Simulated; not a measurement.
# Ti4Fe4O8, PBE +U: a self-consistent calculation at fixed positions

Program: an electronic-structure code (development build), plane waves with its own PAW datasets. The cell is a known structure type with other elements put in, at an estimated volume. It was generated, and needn't be a real material.

## Input

Lengths are in Å, energies in eV and positions fractional. Keys for the starting density, mixing and convergence are left out.

```yaml
crystal:
  lattice:
    - [2.68559881, 0.0, 0.0]
    - [-2.68559881, 4.6516004, 0.0]
    - [0.0, 0.0, 10.55209572]
  atoms:
    - { symbol: Ti, position: [0.3333, 0.33335, 0.25], spin: -1.0 }
    - { symbol: Ti, position: [0.3333, 0.83335, 0.25], spin: -1.0 }
    - { symbol: Ti, position: [0.6666, 0.16665, 0.75], spin: 1.0 }
    - { symbol: Ti, position: [0.6666, 0.66665, 0.75], spin: -1.0 }
    - { symbol: Fe, position: [0.0, 0.0, 0.0], spin: 4.0 }
    - { symbol: Fe, position: [0.0, 0.5, 0.0], spin: 4.0 }
    - { symbol: Fe, position: [0.0, 0.0, 0.5], spin: -4.0 }
    - { symbol: Fe, position: [0.0, 0.5, 0.5], spin: 4.0 }
    - { symbol: O, position: [0.3333, 0.33335, 0.0765] }
    - { symbol: O, position: [0.3333, 0.83335, 0.0765] }
    - { symbol: O, position: [0.6666, 0.16665, 0.5765] }
    - { symbol: O, position: [0.6666, 0.66665, 0.5765] }
    - { symbol: O, position: [0.3333, 0.33335, 0.4235] }
    - { symbol: O, position: [0.3333, 0.83335, 0.4235] }
    - { symbol: O, position: [0.6667, 0.1667, 0.9235] }
    - { symbol: O, position: [0.6667, 0.6667, 0.9235] }
kpoints:
  mp_grid: { grid: [8, 4, 2], shift: [0.0, 0.5, 0.0] }
magnetization:
  spin_polarized: true
scf:
  occupations: { method: cold, width: 0.0201 }
hamiltonian:
  pseudopotentials: { kind: paw }
  xc: pbe
  hubbard:
    projectors: all-electron-ortho-atomic
    sites: [{ species: Ti, l: d, u_eff: 1.86 }]
basis:
  ecutwfc: 420
```

## Result

- Free energy: -32440.6576 eV per cell, -2027.5411 eV per atom (its zero depends on the PAW datasets)
- Energy extrapolated to zero smearing: -32440.6578 eV per cell
- Valence electrons: 160
- k-points at the start of the run: 32
- Spin: collinear
- Total spin moment of the cell: about -0.5 μB

Electrons near each atom are the smooth valence density's integral over a sphere (radii in Å: Ti 1.40, Fe 1.40, O 0.95). The spheres may overlap, only waves up to 11 Å⁻¹ are summed, and the values aren't ionic charges. The spin moments are the program's own, from other spheres that don't overlap.

| Atom | Electrons | Spin moment, μB |
|---|---|---|
| Ti 1 | 12.09 | -0.13 |
| Ti 2 | 12.09 | -0.03 |
| Ti 3 | 12.09 | 0.03 |
| Ti 4 | 12.09 | -0.16 |
| Fe 5 | 19.59 | -0.20 |
| Fe 6 | 19.59 | 0.24 |
| Fe 7 | 19.59 | -0.20 |
| Fe 8 | 19.59 | 0.24 |
| O 9 | 6.12 | 0.00 |
| O 10 | 6.12 | 0.01 |
| O 11 | 6.12 | 0.00 |
| O 12 | 6.12 | 0.00 |
| O 13 | 6.12 | 0.00 |
| O 14 | 6.12 | 0.01 |
| O 15 | 6.12 | 0.00 |
| O 16 | 6.12 | 0.00 |

Long-wave Fourier components of the smooth valence density, as its integral over the cell times exp(-iG·r), in electrons:

| h k l | d, Å | Re | Im |
|---|---|---|---|
| 0 0 2 | 5.276 | 41.4 | 0.00 |
| 1 -1 0 | 2.686 | 0.02 | 0.00 |
| 0 0 4 | 2.638 | 58.0 | 0.00 |
| 0 2 0 | 2.326 | 12.5 | 0.01 |
| 1 0 0 | 2.326 | 12.5 | 0.00 |
| 1 -2 0 | 2.326 | 12.5 | -0.01 |
| 0 2 1 | 2.271 | 30.9 | 0.00 |
| 0 2 -1 | 2.271 | -30.9 | 0.00 |
| 1 0 1 | 2.271 | -30.9 | -0.01 |
| 1 0 -1 | 2.271 | 30.9 | 0.01 |
| 1 -2 1 | 2.271 | 30.9 | 0.01 |
| 1 -2 -1 | 2.271 | -30.9 | -0.01 |
| 0 2 2 | 2.128 | 38.8 | 0.00 |
| 0 2 -2 | 2.128 | 38.8 | 0.00 |

This state isn't known to be the ground state.
